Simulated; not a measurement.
# S2MoNa, a composed functional: a self-consistent calculation at fixed positions

Program: an electronic-structure code (development build), plane waves with its own PAW datasets. The cell is a known structure type with other elements put in, then strained and with its atoms displaced. It was generated, and needn't be a real material.

## Input

Lengths are in Å, energies in eV and positions fractional. Keys for the starting density, mixing and convergence are left out.

```yaml
crystal:
  lattice:
    - [3.856003, -0.00602, 0.010003]
    - [-1.933215, 3.30333, -0.009446]
    - [-1.912683, 1.094367, 6.425245]
  atoms:
    - { symbol: S, position: [0.277176, 0.687384, 0.74559], spin: 0.0 }
    - { symbol: S, position: [0.778689, 0.286743, 0.18931], spin: 0.0 }
    - { symbol: Mo, position: [0.925187, 0.061621, 0.964212], spin: 2.0 }
    - { symbol: Na, position: [0.47224, 0.604115, 0.479709], spin: 0.0 }
kpoints:
  mp_grid: { grid: [6, 6, 3], shift: [0, 0, 0] }
magnetization:
  spin_polarized: true
scf:
  occupations: { method: fermi_dirac }
hamiltonian:
  pseudopotentials: { kind: paw }
  xc: { preset: r2scan0, exx: 0.374 }
basis:
  ecutwfc: 500
```

## Result

- Free energy: -8268.1874 eV per cell, -2067.0469 eV per atom (its zero depends on the PAW datasets)
- Energy extrapolated to zero smearing: -8268.1874 eV per cell
- Valence electrons: 35
- k-points at the start of the run: 56
- Spin: collinear
- Total spin moment of the cell: about 3.0 μB

Electrons near each atom are the smooth valence density's integral over a sphere (radii in Å: S 1.32, Mo 1.40, Na 1.40). The spheres may overlap, only waves up to 11 Å⁻¹ are summed, and the values aren't ionic charges. The spin moments are the program's own, from other spheres that don't overlap.

| Atom | Electrons | Spin moment, μB |
|---|---|---|
| S 1 | 5.56 | 0.03 |
| S 2 | 5.50 | 0.03 |
| Mo 3 | 12.48 | 1.89 |
| Na 4 | 8.47 | 0.01 |

Long-wave Fourier components of the smooth valence density, as its integral over the cell times exp(-iG·r), in electrons:

| h k l | d, Å | Re | Im |
|---|---|---|---|
| 0 0 1 | 6.432 | 5.31 | 1.99 |
| 1 -1 -1 | 3.282 | 2.06 | 0.08 |
| 1 0 0 | 3.278 | 0.62 | 2.53 |
| 0 1 0 | 3.255 | 0.30 | 0.94 |
| 0 0 2 | 3.216 | 8.81 | 3.05 |
| 1 -1 0 | 3.157 | 4.40 | 12.6 |
| 1 0 -1 | 3.140 | 9.23 | 4.47 |
| 0 1 1 | 3.120 | 8.24 | -6.40 |
| 1 0 1 | 2.742 | 15.8 | 6.51 |
| 1 -1 -2 | 2.735 | 15.2 | 3.49 |
| 0 1 -1 | 2.727 | 14.0 | -8.93 |
| 1 -1 1 | 2.530 | -2.41 | 0.69 |
| 1 0 -2 | 2.515 | -0.89 | 1.41 |
| 0 1 2 | 2.505 | 0.50 | 2.67 |

This state isn't known to be the ground state.
